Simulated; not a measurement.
# O4Ag2Ga2, a composed functional: a self-consistent calculation at fixed positions

Program: an electronic-structure code (development build), plane waves with its own PAW datasets. The cell is strained, with displaced atoms. It was generated, and needn't be a real material.

## Input

Lengths are in Å, energies in eV and positions fractional. Keys for the starting density, mixing and convergence are left out.

```yaml
crystal:
  lattice:
    - [3.167095, -0.02119, -0.021275]
    - [-1.601899, 2.622728, -0.030284]
    - [-0.086833, -0.192857, 12.583733]
  atoms:
    - { symbol: O, position: [0.333823, 0.713053, 0.085912] }
    - { symbol: O, position: [0.681314, 0.371034, 0.595864] }
    - { symbol: O, position: [0.312642, 0.63624, 0.40839] }
    - { symbol: O, position: [0.680905, 0.280801, 0.91087] }
    - { symbol: Ag, position: [0.22587, 0.673891, 0.250198] }
    - { symbol: Ag, position: [0.71415, 0.377754, 0.746132] }
    - { symbol: Ga, position: [0.068188, 0.10061, 0.996063] }
    - { symbol: Ga, position: [0.967959, 0.98646, 0.517359] }
kpoints:
  mp_grid: { grid: [7, 7, 2], shift: [0.0, 0.5, 0.0] }
magnetization:
  spin_polarized: false
scf:
  occupations: { method: fermi_dirac }
  lower_state_search: "off"
hamiltonian:
  pseudopotentials: { kind: paw }
  xc: { exchange: { rpbe: 0.71, slater: 0.29 }, correlation: pbesol }
basis:
  ecutwfc: 420
```

## Result

- Free energy: -24878.7915 eV per cell, -3109.8489 eV per atom (its zero depends on the PAW datasets)
- Energy extrapolated to zero smearing: -24878.7839 eV per cell
- Valence electrons: 88
- k-points at the start of the run: 50
- Spin: not polarised

Electrons near each atom are the smooth valence density's integral over a sphere (radii in Å: O 0.95, Ag 1.40, Ga 1.40). The spheres may overlap, only waves up to 11 Å⁻¹ are summed, and the values aren't ionic charges.

| Atom | Electrons |
|---|---|
| O 1 | 5.64 |
| O 2 | 5.76 |
| O 3 | 5.56 |
| O 4 | 5.66 |
| Ag 5 | 18.12 |
| Ag 6 | 18.35 |
| Ga 7 | 12.50 |
| Ga 8 | 12.27 |

Long-wave Fourier components of the smooth valence density, as the integral over the cell of the density times exp(-iG·r), in electrons:

| h k l | d, Å | Re | Im |
|---|---|---|---|
| 0 0 1 | 12.578 | -0.14 | 1.87 |
| 0 0 2 | 6.289 | -1.78 | -2.66 |
| 0 0 3 | 4.193 | 2.88 | 3.91 |
| 0 0 4 | 3.145 | 31.7 | -1.56 |
| 1 -1 0 | 2.725 | -10.1 | -3.28 |
| 1 0 0 | 2.691 | 8.04 | -1.84 |
| 1 -1 1 | 2.665 | 17.7 | 7.36 |
| 1 -1 -1 | 2.661 | -22.7 | -4.48 |
| 1 0 -1 | 2.647 | 29.3 | -2.05 |
| 1 0 1 | 2.617 | -31.0 | -8.29 |
| 0 1 0 | 2.611 | -5.34 | -1.96 |
| 0 1 -1 | 2.572 | -23.2 | -3.62 |
| 0 1 1 | 2.541 | 26.2 | -7.31 |
| 0 0 5 | 2.516 | 0.12 | 4.27 |

This state isn't known to be the ground state.
